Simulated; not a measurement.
# Rh4Sb4, r2SCAN: a self-consistent calculation at fixed positions

Program: an electronic-structure code (development build), plane waves with its own PAW datasets. The cell is strained, with displaced atoms. It was generated, and needn't be a real material.

## Input

Lengths are in Å, energies in eV and positions fractional. Keys for the starting density, mixing and convergence are left out.

```yaml
crystal:
  lattice:
    - [6.01339, -0.001369, -0.03352]
    - [-0.000885, 3.963353, 0.027154]
    - [-0.035498, 0.044465, 6.408448]
  atoms:
    - { symbol: Rh, position: [0.970635, 0.167082, 0.21032] }
    - { symbol: Rh, position: [0.488209, 0.714897, 0.695959] }
    - { symbol: Rh, position: [0.554775, 0.239203, 0.308332] }
    - { symbol: Rh, position: [0.988813, 0.813705, 0.775399] }
    - { symbol: Sb, position: [0.183361, 0.241873, 0.589981] }
    - { symbol: Sb, position: [0.305287, 0.754873, 0.102298] }
    - { symbol: Sb, position: [0.709146, 0.184727, 0.911013] }
    - { symbol: Sb, position: [0.829082, 0.765376, 0.423991] }
kpoints:
  mp_grid: { grid: [3, 5, 3], shift: [0.0, 0.5, 0.0] }
magnetization:
  spin_polarized: false
scf:
  occupations: { method: fermi_dirac }
  lower_state_search: "off"
hamiltonian:
  pseudopotentials: { kind: paw }
  xc: r2scan
basis:
  ecutwfc: 500
```

## Result

- Free energy: -51658.9838 eV per cell, -6457.3730 eV per atom (its zero depends on the PAW datasets)
- Energy extrapolated to zero smearing: -51658.9254 eV per cell
- Valence electrons: 128
- k-points at the start of the run: 23
- Spin: not polarised

Electrons near each atom are the smooth valence density's integral over a sphere (radii in Å: Rh 1.40, Sb 1.40). The spheres may overlap, only waves up to 11 Å⁻¹ are summed, and the values aren't ionic charges.

| Atom | Electrons |
|---|---|
| Rh 1 | 16.73 |
| Rh 2 | 16.28 |
| Rh 3 | 16.37 |
| Rh 4 | 16.71 |
| Sb 5 | 13.31 |
| Sb 6 | 13.09 |
| Sb 7 | 13.36 |
| Sb 8 | 13.60 |

Long-wave Fourier components of the smooth valence density, as its integral over the cell times exp(-iG·r), in electrons:

| h k l | d, Å | Re | Im |
|---|---|---|---|
| 0 0 1 | 6.408 | -5.46 | 0.50 |
| 1 0 0 | 6.013 | 4.28 | 7.71 |
| 1 0 -1 | 4.409 | -4.38 | -0.28 |
| 1 0 1 | 4.361 | 4.95 | 0.48 |
| 0 1 0 | 3.963 | 15.8 | 1.25 |
| 0 1 1 | 3.392 | -17.3 | -3.23 |
| 0 1 -1 | 3.350 | 27.1 | 2.01 |
| 1 -1 0 | 3.309 | 5.46 | 5.61 |
| 1 1 0 | 3.308 | 17.9 | 5.63 |
| 0 0 2 | 3.204 | -22.0 | -2.80 |
| 2 0 0 | 3.007 | 14.4 | 2.35 |
| 1 -1 -1 | 2.962 | -23.1 | -3.25 |
| 1 1 1 | 2.946 | 26.4 | -4.81 |
| 1 1 -1 | 2.933 | 24.5 | 5.43 |

This state isn't known to be the ground state.
